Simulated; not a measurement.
# Hf2Te2Ge2, r2SCAN: a self-consistent calculation at fixed positions

Program: an electronic-structure code (development build), plane waves with its own PAW datasets. The cell matches entry 1538440 of the Crystallography Open Database, at 1.017 times its volume per atom.

## Input

Lengths are in Å, energies in eV and positions fractional. Keys for the starting density, mixing and convergence are left out.

```yaml
crystal:
  lattice:
    - [3.891847, 0.0, 0.0]
    - [0.0, 3.891847, 0.0]
    - [0.0, 0.0, 8.547985]
  atoms:
    - { symbol: Hf, position: [0.0, 0.5, 0.241] }
    - { symbol: Hf, position: [0.5, 0.0, 0.759] }
    - { symbol: Te, position: [0.0, 0.5, 0.62] }
    - { symbol: Te, position: [0.5, 0.0, 0.38] }
    - { symbol: Ge, position: [0.0, 0.0, 0.0] }
    - { symbol: Ge, position: [0.5, 0.5, 0.0] }
kpoints:
  mp_grid: { grid: [5, 5, 2], shift: [0.0, 0.0, 0.0] }
magnetization:
  spin_polarized: false
scf:
  occupations: { method: fermi_dirac }
  lower_state_search: "off"
hamiltonian:
  pseudopotentials: { kind: paw }
  xc: r2scan
basis:
  ecutwfc: 500
```

## Result

- Free energy: -54065.8856 eV per cell, -9010.9809 eV per atom (its zero depends on the PAW datasets)
- Energy extrapolated to zero smearing: -54065.8577 eV per cell
- Valence electrons: 112
- k-points at the start of the run: 12
- Spin: not polarised

Electrons near each atom are the smooth valence density's integral over a sphere (radii in Å: Hf 1.40, Te 1.40, Ge 1.40). The spheres may overlap, only waves up to 11 Å⁻¹ are summed, and the values aren't ionic charges.

| Atom | Electrons |
|---|---|
| Hf 1 | 23.89 |
| Hf 2 | 23.89 |
| Te 3 | 14.28 |
| Te 4 | 14.28 |
| Ge 5 | 13.10 |
| Ge 6 | 13.10 |

Long-wave Fourier components of the smooth valence density, as its integral over the cell times exp(-iG·r), in electrons:

| h k l | d, Å | Re | Im |
|---|---|---|---|
| 0 0 1 | 8.548 | 7.70 | 0.00 |
| 0 0 2 | 4.274 | -17.0 | 0.00 |
| 0 1 1 | 3.542 | 0.00 | 23.5 |
| 0 1 -1 | 3.542 | 0.00 | -23.5 |
| 1 0 1 | 3.542 | 0.00 | -23.5 |
| 1 0 -1 | 3.542 | 0.00 | 23.5 |
| 0 1 2 | 2.878 | 0.00 | 22.0 |
| 0 1 -2 | 2.878 | 0.00 | -22.0 |
| 1 0 2 | 2.878 | 0.00 | -22.0 |
| 1 0 -2 | 2.878 | 0.00 | 22.0 |
| 0 0 3 | 2.849 | 24.4 | 0.00 |
| 1 1 0 | 2.752 | -31.6 | 0.00 |
| 1 -1 0 | 2.752 | -31.6 | 0.00 |
| 1 1 1 | 2.619 | 28.1 | 0.00 |

This state isn't known to be the ground state.
